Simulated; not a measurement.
# RuS4Zr2, r2SCAN: a self-consistent calculation at fixed positions

Program: an electronic-structure code (development build), plane waves with its own PAW datasets. The cell is a known structure type with other elements put in, at an estimated volume. It was generated, and needn't be a real material.

## Input

Lengths are in Å, energies in eV and positions fractional. Keys for the starting density, mixing and convergence are left out.

```yaml
crystal:
  lattice:
    - [0.0, 3.309336, 0.0]
    - [3.731137, -1.654668, 5.213058]
    - [2.878951, 0.0, -5.213058]
  atoms:
    - { symbol: Ru, position: [0.0, 0.0, 0.0] }
    - { symbol: S, position: [0.3622, 0.7244, 0.0228] }
    - { symbol: S, position: [0.6378, 0.2756, 0.9772] }
    - { symbol: S, position: [0.1045, 0.209, 0.4411] }
    - { symbol: S, position: [0.8955, 0.791, 0.5589] }
    - { symbol: Zr, position: [0.2569, 0.5138, 0.3095] }
    - { symbol: Zr, position: [0.7431, 0.4862, 0.6905] }
kpoints:
  mp_grid: { grid: [6, 3, 4], shift: [0.5, 0.5, 0.0] }
magnetization:
  spin_polarized: false
scf:
  occupations: { method: cold, width: 0.0463 }
  lower_state_search: "off"
hamiltonian:
  pseudopotentials: { kind: paw }
  xc: r2scan
basis:
  ecutwfc: 500
```

## Result

- Free energy: -17911.6769 eV per cell, -2558.8110 eV per atom (its zero depends on the PAW datasets)
- Energy extrapolated to zero smearing: -17911.6764 eV per cell
- Valence electrons: 64
- k-points at the start of the run: 36
- Spin: not polarised

Electrons near each atom are the smooth valence density's integral over a sphere (radii in Å: Ru 1.40, S 1.32, Zr 1.40). The spheres may overlap, only waves up to 11 Å⁻¹ are summed, and the values aren't ionic charges.

| Atom | Electrons |
|---|---|
| Ru 1 | 15.30 |
| S 2 | 5.65 |
| S 3 | 5.65 |
| S 4 | 5.75 |
| S 5 | 5.75 |
| Zr 6 | 10.58 |
| Zr 7 | 10.58 |

Long-wave Fourier components of the smooth valence density, as its integral over the cell times exp(-iG·r), in electrons:

| h k l | d, Å | Re | Im |
|---|---|---|---|
| 0 1 0 | 5.786 | -4.50 | 0.00 |
| 0 0 1 | 5.375 | 7.06 | 0.00 |
| 0 1 -1 | 5.213 | 16.9 | 0.00 |
| 0 1 1 | 3.294 | 12.6 | 0.00 |
| 0 2 -1 | 3.183 | 8.08 | 0.00 |
| 1 0 0 | 3.182 | 10.4 | 0.00 |
| 1 -1 0 | 3.182 | 10.4 | 0.00 |
| 0 1 -2 | 2.975 | 14.1 | 0.00 |
| 0 2 0 | 2.893 | 11.5 | 0.00 |
| 1 0 -1 | 2.892 | 14.9 | 0.00 |
| 1 -1 1 | 2.892 | 14.9 | 0.00 |
| 0 0 2 | 2.688 | 8.36 | 0.00 |
| 0 2 -2 | 2.607 | -7.06 | 0.00 |
| 1 0 1 | 2.606 | -7.45 | 0.00 |

This state isn't known to be the ground state.
